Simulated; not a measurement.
# BSi2Ni6ScCu, PBE: a self-consistent calculation at fixed positions

Program: an electronic-structure code (development build), plane waves with its own PAW datasets. The cell is a stack of two films. It was generated, and needn't be a real material.

## Input

Lengths are in Å, energies in eV and positions fractional. Keys for the starting density, mixing and convergence are left out.

```yaml
crystal:
  lattice:
    - [3.142202, -0.016138, -0.060803]
    - [-0.02456, 4.685614, 0.020189]
    - [-0.193981, 0.042324, 9.764498]
  atoms:
    - { symbol: B, position: [0.26644, 0.466992, 0.577954] }
    - { symbol: Si, position: [0.796874, 0.942611, 0.350511] }
    - { symbol: Si, position: [0.75562, 0.444675, 0.144209] }
    - { symbol: Ni, position: [0.269522, 0.036827, 0.580795] }
    - { symbol: Ni, position: [0.278271, 0.165944, 0.182261] }
    - { symbol: Ni, position: [0.273717, 0.688262, 0.306494] }
    - { symbol: Ni, position: [0.794489, 0.696182, 0.585896] }
    - { symbol: Ni, position: [0.710488, 0.358907, 0.414717] }
    - { symbol: Ni, position: [0.731021, 0.875022, 0.103962] }
    - { symbol: Sc, position: [0.820732, 0.144785, 0.763284] }
    - { symbol: Cu, position: [0.393323, 0.664841, 0.891922] }
kpoints:
  mp_grid: { grid: [6, 4, 2], shift: [0.0, 0.0, 0.0] }
magnetization:
  spin_polarized: false
scf:
  occupations: { method: fermi_dirac, width: 0.096 }
  lower_state_search: "off"
hamiltonian:
  pseudopotentials: { kind: paw }
  xc: pbe
basis:
  ecutwfc: 420
```

## Result

- Free energy: -45225.0421 eV per cell, -4111.3675 eV per atom (its zero depends on the PAW datasets)
- Energy extrapolated to zero smearing: -45224.9450 eV per cell
- Valence electrons: 149
- k-points at the start of the run: 28
- Spin: not polarised

Electrons near each atom are the smooth valence density's integral over a sphere (radii in Å: B 1.15, Si 1.40, Ni 1.38, Sc 1.40, Cu 1.40). The spheres may overlap, only waves up to 11 Å⁻¹ are summed, and the values aren't ionic charges.

| Atom | Electrons |
|---|---|
| B 1 | 3.01 |
| Si 2 | 4.59 |
| Si 3 | 4.28 |
| Ni 4 | 18.13 |
| Ni 5 | 18.54 |
| Ni 6 | 18.48 |
| Ni 7 | 18.41 |
| Ni 8 | 18.13 |
| Ni 9 | 18.16 |
| Sc 10 | 9.62 |
| Cu 11 | 18.22 |

Long-wave Fourier components of the smooth valence density, as its integral over the cell times exp(-iG·r), in electrons:

| h k l | d, Å | Re | Im |
|---|---|---|---|
| 0 0 1 | 9.759 | -17.4 | -16.9 |
| 0 0 2 | 4.879 | 0.18 | -14.8 |
| 0 1 0 | 4.685 | 7.85 | 18.7 |
| 0 1 1 | 4.237 | 0.44 | 9.19 |
| 0 1 -1 | 4.210 | 13.2 | 9.04 |
| 0 1 2 | 3.394 | -6.71 | -29.4 |
| 0 1 -2 | 3.365 | -1.47 | 45.3 |
| 0 0 3 | 3.253 | -14.3 | 19.4 |
| 1 0 0 | 3.140 | -16.1 | -3.03 |
| 1 0 -1 | 3.024 | -1.52 | -9.36 |
| 1 0 1 | 2.956 | -16.8 | -3.15 |
| 1 0 -2 | 2.689 | -9.72 | 31.0 |
| 0 1 3 | 2.683 | -39.1 | 10.9 |
| 0 1 -3 | 2.662 | 16.8 | 17.3 |

This state isn't known to be the ground state.
